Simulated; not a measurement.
# C2As2, HSE06: a self-consistent calculation at fixed positions

Program: an electronic-structure code (development build), plane waves with its own PAW datasets. The cell is a known structure type with other elements put in, at an estimated volume. It was generated, and needn't be a real material.

## Input

Lengths are in Å, energies in eV and positions fractional. Keys for the starting density, mixing and convergence are left out.

```yaml
crystal:
  lattice:
    - [0.0, 3.633627, 0.0]
    - [3.461008, -1.816813, 0.0]
    - [2.356636, 1.816813, -6.835706]
  atoms:
    - { symbol: C, position: [0.5, 0.75, 0.75] }
    - { symbol: C, position: [0.5, 0.25, 0.25] }
    - { symbol: As, position: [0.0, 0.0, 0.0] }
    - { symbol: As, position: [0.0, 0.5, 0.5] }
kpoints:
  mp_grid: { grid: [4, 3, 2], shift: [0, 0, 0] }
magnetization:
  spin_polarized: false
scf:
  occupations: { method: fermi_dirac, width: 0.0244 }
hamiltonian:
  pseudopotentials: { kind: paw }
  xc: hse06
basis:
  ecutwfc: 420
```

## Result

The hybrid ran on the mesh above. Its free energy and density were then corrected to a 6×6×3 mesh, by adding the change that a PBE run showed between the two meshes.

- Free energy: -10202.9525 eV per cell, -2550.7381 eV per atom (its zero depends on the PAW datasets)
- Valence electrons: 38
- k-points at the start of the run: 14
- Spin: not polarised

Electrons near each atom are the smooth valence density's integral over a sphere (radii in Å: C 1.06, As 1.40). The spheres may overlap, only waves up to 11 Å⁻¹ are summed, and the values aren't ionic charges.

| Atom | Electrons |
|---|---|
| C 1 | 2.99 |
| C 2 | 2.99 |
| As 3 | 13.35 |
| As 4 | 13.35 |

Long-wave Fourier components of the smooth valence density, as its integral over the cell times exp(-iG·r), in electrons:

| h k l | d, Å | Re | Im |
|---|---|---|---|
| 0 0 2 | 3.418 | 16.3 | 0.00 |
| 0 1 1 | 3.417 | 16.3 | 0.00 |
| 1 0 0 | 2.992 | 15.4 | 0.00 |
| 1 -1 1 | 2.992 | 15.5 | 0.00 |
| 1 0 2 | 2.824 | 22.9 | 0.00 |
| 1 -1 -1 | 2.824 | 22.9 | 0.00 |
| 0 1 -1 | 2.636 | 21.5 | 0.00 |
| 0 1 3 | 2.244 | 18.5 | 0.00 |
| 1 0 -2 | 1.927 | 15.5 | 0.00 |
| 1 -1 3 | 1.927 | 15.5 | 0.00 |
| 1 1 1 | 1.927 | 15.5 | 0.00 |
| 1 -2 0 | 1.927 | 15.5 | 0.00 |
| 2 -1 1 | 1.817 | 14.6 | 0.00 |
| 1 0 4 | 1.795 | 11.4 | 0.00 |

This state isn't known to be the ground state.
